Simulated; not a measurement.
# LuS2Cs, PBE with spin-orbit coupling: a self-consistent calculation at fixed positions

Program: an electronic-structure code (development build), plane waves with its own PAW datasets. The cell is a known structure type with other elements put in, at an estimated volume, with no exact symmetry. It was generated, and needn't be a real material.

## Input

Lengths are in Å, energies in eV and positions fractional. Keys for the starting density, mixing and convergence are left out.

```yaml
crystal:
  lattice:
    - [2.02254279, 3.57787229, 0.03492405]
    - [-2.00276097, 3.56645081, -0.02338053]
    - [0.10461985, -2.36872821, 7.68925667]
  atoms:
    - { symbol: Lu, position: [0.511263, 0.467108, 0.505671] }
    - { symbol: S, position: [0.171115, 0.257818, 0.701446] }
    - { symbol: S, position: [0.74947, 0.752473, 0.303755] }
    - { symbol: Cs, position: [0.960845, 0.014437, 0.999358] }
kpoints:
  mp_grid: { grid: [5, 5, 3], shift: [0.5, 0.5, 0.0] }
magnetization:
  noncollinear: true
  spin_orbit: true
scf:
  occupations: { method: gaussian, width: 0.1606 }
hamiltonian:
  pseudopotentials: { kind: paw_fr }
  xc: pbe
basis:
  ecutwfc: 420
```

## Result

- Free energy: -22235.5715 eV per cell, -5558.8929 eV per atom (its zero depends on the PAW datasets)
- Energy extrapolated to zero smearing: -22235.5715 eV per cell
- Valence electrons: 46
- k-points at the start of the run: 38
- Spin: spinor wavefunctions, with every site's spin moment under 0.01 μB

Electrons near each atom are the smooth valence density's integral over a sphere (radii in Å: Lu 1.40, S 1.32, Cs 1.40). The spheres may overlap, only waves up to 11 Å⁻¹ are summed, and the values aren't ionic charges.

| Atom | Electrons |
|---|---|
| Lu 1 | 22.73 |
| S 2 | 5.39 |
| S 3 | 5.36 |
| Cs 4 | 6.74 |

Long-wave Fourier components of the smooth valence density, as its integral over the cell times exp(-iG·r), in electrons:

| h k l | d, Å | Re | Im |
|---|---|---|---|
| 0 0 1 | 7.691 | -19.2 | 0.90 |
| 0 0 2 | 3.845 | 17.7 | -1.14 |
| 1 1 -1 | 3.528 | -13.8 | -2.42 |
| 1 0 0 | 3.488 | -13.0 | 2.69 |
| 0 1 0 | 3.446 | -14.3 | -4.13 |
| 1 1 0 | 3.415 | 15.6 | 1.68 |
| 0 1 -1 | 3.369 | 15.3 | 4.14 |
| 1 0 -1 | 3.337 | 15.5 | -1.47 |
| 1 0 1 | 3.038 | 24.7 | 0.02 |
| 1 1 -2 | 3.033 | 24.8 | 5.26 |
| 0 1 1 | 2.960 | 24.7 | 2.39 |
| 1 1 1 | 2.829 | -11.4 | -0.73 |
| 0 1 -2 | 2.820 | -10.4 | -4.82 |
| 1 0 -2 | 2.760 | -12.2 | 1.11 |

This state isn't known to be the ground state.
